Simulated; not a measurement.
# RbHgN3O5, PBE: a self-consistent calculation at fixed positions

Program: an electronic-structure code (development build), plane waves with its own PAW datasets. The cell is a crystal's, with a point defect. It was generated, and needn't be a real material.

## Input

Lengths are in Å, energies in eV and positions fractional. Keys for the starting density, mixing and convergence are left out.

```yaml
crystal:
  lattice:
    - [5.329861, -0.049427, 0.028936]
    - [-0.049427, 5.365493, -0.022394]
    - [0.028936, -0.022394, 5.334262]
  atoms:
    - { symbol: Rb, position: [0.993978, 0.985433, 0.026565] }
    - { symbol: Hg, position: [0.495344, 0.4939, 0.492582] }
    - { symbol: "N", position: [0.003281, 0.489509, 0.501807] }
    - { symbol: "N", position: [0.515413, 0.00173, 0.520921] }
    - { symbol: "N", position: [0.491491, 0.490607, 0.013584] }
    - { symbol: O, position: [0.009741, 0.237165, 0.499626] }
    - { symbol: O, position: [0.987087, 0.737807, 0.513908] }
    - { symbol: O, position: [0.503809, 0.973746, 0.273562] }
    - { symbol: O, position: [0.218579, 0.513015, 0.015559] }
    - { symbol: O, position: [0.775027, 0.500069, 0.997194] }
kpoints:
  mp_grid: { grid: [4, 4, 4], shift: [0.0, 0.0, 0.5] }
magnetization:
  spin_polarized: false
scf:
  occupations: { method: fermi_dirac }
  lower_state_search: "off"
hamiltonian:
  pseudopotentials: { kind: paw }
  xc: pbe
basis:
  ecutwfc: 420
```

## Result

- Free energy: -21051.0368 eV per cell, -2105.1037 eV per atom (its zero depends on the PAW datasets)
- Energy extrapolated to zero smearing: -21050.8363 eV per cell
- Valence electrons: 74
- k-points at the start of the run: 32
- Spin: not polarised

Electrons near each atom are the smooth valence density's integral over a sphere (radii in Å: Rb 1.40, Hg 1.40, N 1.02, O 0.95). The spheres may overlap, only waves up to 11 Å⁻¹ are summed, and the values aren't ionic charges.

| Atom | Electrons |
|---|---|
| Rb 1 | 7.48 |
| Hg 2 | 18.47 |
| N 3 | 5.32 |
| N 4 | 4.85 |
| N 5 | 4.79 |
| O 6 | 5.62 |
| O 7 | 5.65 |
| O 8 | 5.71 |
| O 9 | 5.50 |
| O 10 | 5.45 |

Long-wave Fourier components of the smooth valence density, as its integral over the cell times exp(-iG·r), in electrons:

| h k l | d, Å | Re | Im |
|---|---|---|---|
| 0 1 0 | 5.365 | -19.9 | 0.69 |
| 0 0 1 | 5.334 | -15.2 | -6.94 |
| 1 0 0 | 5.329 | -7.28 | 0.16 |
| 1 -1 0 | 3.816 | 10.2 | 0.87 |
| 0 1 -1 | 3.798 | 5.24 | 5.18 |
| 1 0 1 | 3.790 | 8.62 | 4.88 |
| 0 1 1 | 3.767 | 6.06 | -2.37 |
| 1 0 -1 | 3.750 | 9.62 | -4.63 |
| 1 1 0 | 3.746 | 9.34 | 1.68 |
| 1 -1 1 | 3.124 | 0.66 | 1.30 |
| 1 -1 -1 | 3.084 | -2.60 | -3.26 |
| 1 1 1 | 3.068 | 0.54 | 2.19 |
| 1 1 -1 | 3.063 | 1.31 | -2.19 |
| 0 2 0 | 2.682 | 26.8 | 1.57 |

This state isn't known to be the ground state.
